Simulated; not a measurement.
# Zn2O2ZrP2, r2SCAN: a self-consistent calculation at fixed positions

Program: an electronic-structure code (development build), plane waves with its own PAW datasets. The cell is a known structure type with other elements put in, at an estimated volume. It was generated, and needn't be a real material.

## Input

Lengths are in Å, energies in eV and positions fractional. Keys for the starting density, mixing and convergence are left out.

```yaml
crystal:
  lattice:
    - [2.543676, 4.405775, 0.0]
    - [-2.543676, 4.405775, 0.0]
    - [0.0, 0.0, 7.532818]
  atoms:
    - { symbol: Zn, position: [0.6667, 0.6666, 0.7] }
    - { symbol: Zn, position: [0.3333, 0.3334, 0.3] }
    - { symbol: O, position: [0.6667, 0.6666, 0.45] }
    - { symbol: O, position: [0.3333, 0.3334, 0.55] }
    - { symbol: Zr, position: [0.0, 0.0, 0.0] }
    - { symbol: P, position: [0.6667, 0.6666, 0.25] }
    - { symbol: P, position: [0.3333, 0.3334, 0.75] }
kpoints:
  mp_grid: { grid: [4, 4, 3], shift: [0.0, 0.0, 0.0] }
magnetization:
  spin_polarized: false
scf:
  occupations: { method: fermi_dirac, width: 0.0312 }
  lower_state_search: "off"
hamiltonian:
  pseudopotentials: { kind: paw }
  xc: r2scan
basis:
  ecutwfc: 500
```

## Result

- Free energy: -13496.9077 eV per cell, -1928.1297 eV per atom (its zero depends on the PAW datasets)
- Energy extrapolated to zero smearing: -13496.8952 eV per cell
- Valence electrons: 58
- k-points at the start of the run: 17
- Spin: not polarised

Electrons near each atom are the smooth valence density's integral over a sphere (radii in Å: Zn 1.40, O 0.95, Zr 1.40, P 1.39). The spheres may overlap, only waves up to 11 Å⁻¹ are summed, and the values aren't ionic charges.

| Atom | Electrons |
|---|---|
| Zn 1 | 11.11 |
| Zn 2 | 11.11 |
| O 3 | 5.94 |
| O 4 | 5.94 |
| Zr 5 | 9.53 |
| P 6 | 5.58 |
| P 7 | 5.58 |

Long-wave Fourier components of the smooth valence density, as its integral over the cell times exp(-iG·r), in electrons:

| h k l | d, Å | Re | Im |
|---|---|---|---|
| 0 0 1 | 7.533 | -7.43 | 0.00 |
| 0 1 0 | 4.406 | -10.1 | 0.00 |
| 1 1 0 | 4.406 | -10.1 | 0.00 |
| 1 0 0 | 4.406 | -10.1 | 0.00 |
| 0 1 1 | 3.803 | 6.42 | 0.00 |
| 0 1 -1 | 3.803 | 23.2 | 0.00 |
| 1 1 1 | 3.803 | 23.2 | 0.00 |
| 1 1 -1 | 3.803 | 6.41 | 0.00 |
| 1 0 1 | 3.803 | 6.41 | 0.00 |
| 1 0 -1 | 3.803 | 23.2 | 0.00 |
| 0 0 2 | 3.766 | -5.06 | 0.00 |
| 0 1 2 | 2.863 | 14.0 | 0.00 |
| 0 1 -2 | 2.863 | 6.13 | 0.00 |
| 1 0 2 | 2.863 | 14.0 | 0.00 |

This state isn't known to be the ground state.
